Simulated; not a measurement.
# PbCs2Cl6, a composed functional: a self-consistent calculation at fixed positions

Program: an electronic-structure code (development build), plane waves with its own PAW datasets. The cell is strained, with displaced atoms. It was generated, and needn't be a real material.

## Input

Lengths are in Å, energies in eV and positions fractional. Keys for the starting density, mixing and convergence are left out.

```yaml
crystal:
  lattice:
    - [0.101014, 5.175499, 5.416363]
    - [5.346026, 0.084617, 5.432759]
    - [5.352755, 5.198625, 0.077888]
  atoms:
    - { symbol: Pb, position: [0.013781, 0.980881, 0.01373] }
    - { symbol: Cs, position: [0.247258, 0.248392, 0.233184] }
    - { symbol: Cs, position: [0.722973, 0.766516, 0.753316] }
    - { symbol: Cl, position: [0.768566, 0.250432, 0.221081] }
    - { symbol: Cl, position: [0.268317, 0.746455, 0.24568] }
    - { symbol: Cl, position: [0.214897, 0.788476, 0.741688] }
    - { symbol: Cl, position: [0.771825, 0.238543, 0.763174] }
    - { symbol: Cl, position: [0.257035, 0.233769, 0.745825] }
    - { symbol: Cl, position: [0.75048, 0.76214, 0.261989] }
kpoints:
  mp_grid: { grid: [3, 3, 3], shift: [0.0, 0.0, 0.0] }
magnetization:
  spin_polarized: false
scf:
  occupations: { method: tetrahedron }
  lower_state_search: "off"
hamiltonian:
  pseudopotentials: { kind: paw }
  xc:
    exchange: { pbe: { weight: 1.0, kappa: 0.467, mu: 0.137 } }
    correlation: pbe
basis:
  ecutwfc: 420
```

## Result

- Free energy: -29287.5674 eV per cell, -3254.1742 eV per atom (its zero depends on the PAW datasets)
- Valence electrons: 74
- k-points at the start of the run: 14
- Spin: not polarised

Electrons near each atom are the smooth valence density's integral over a sphere (radii in Å: Pb 1.40, Cs 1.40, Cl 1.28). The spheres may overlap, only waves up to 11 Å⁻¹ are summed, and the values aren't ionic charges.

| Atom | Electrons |
|---|---|
| Pb 1 | 11.97 |
| Cs 2 | 6.67 |
| Cs 3 | 6.67 |
| Cl 4 | 6.15 |
| Cl 5 | 6.14 |
| Cl 6 | 6.16 |
| Cl 7 | 6.16 |
| Cl 8 | 6.14 |
| Cl 9 | 6.14 |

Long-wave Fourier components of the smooth valence density, as the integral over the cell of the density times exp(-iG·r), in electrons:

| h k l | d, Å | Re | Im |
|---|---|---|---|
| 1 1 1 | 6.191 | 13.1 | -0.75 |
| 0 0 1 | 6.073 | 13.1 | -0.77 |
| 0 1 0 | 6.057 | 14.9 | 1.08 |
| 1 0 0 | 6.035 | 12.3 | -0.95 |
| 1 1 0 | 5.385 | 10.0 | -1.78 |
| 0 1 1 | 5.297 | 10.3 | 0.56 |
| 1 0 1 | 5.144 | 9.95 | -0.43 |
| 1 2 1 | 3.810 | 8.78 | 1.32 |
| 1 0 -1 | 3.744 | 8.51 | 0.13 |
| 2 1 1 | 3.741 | 8.30 | 3.81 |
| 1 1 2 | 3.729 | 8.30 | -0.91 |
| 0 1 -1 | 3.698 | 7.87 | -2.02 |
| 1 -1 0 | 3.653 | 8.46 | -0.92 |
| 2 2 1 | 3.261 | 6.63 | -0.09 |

This state isn't known to be the ground state.
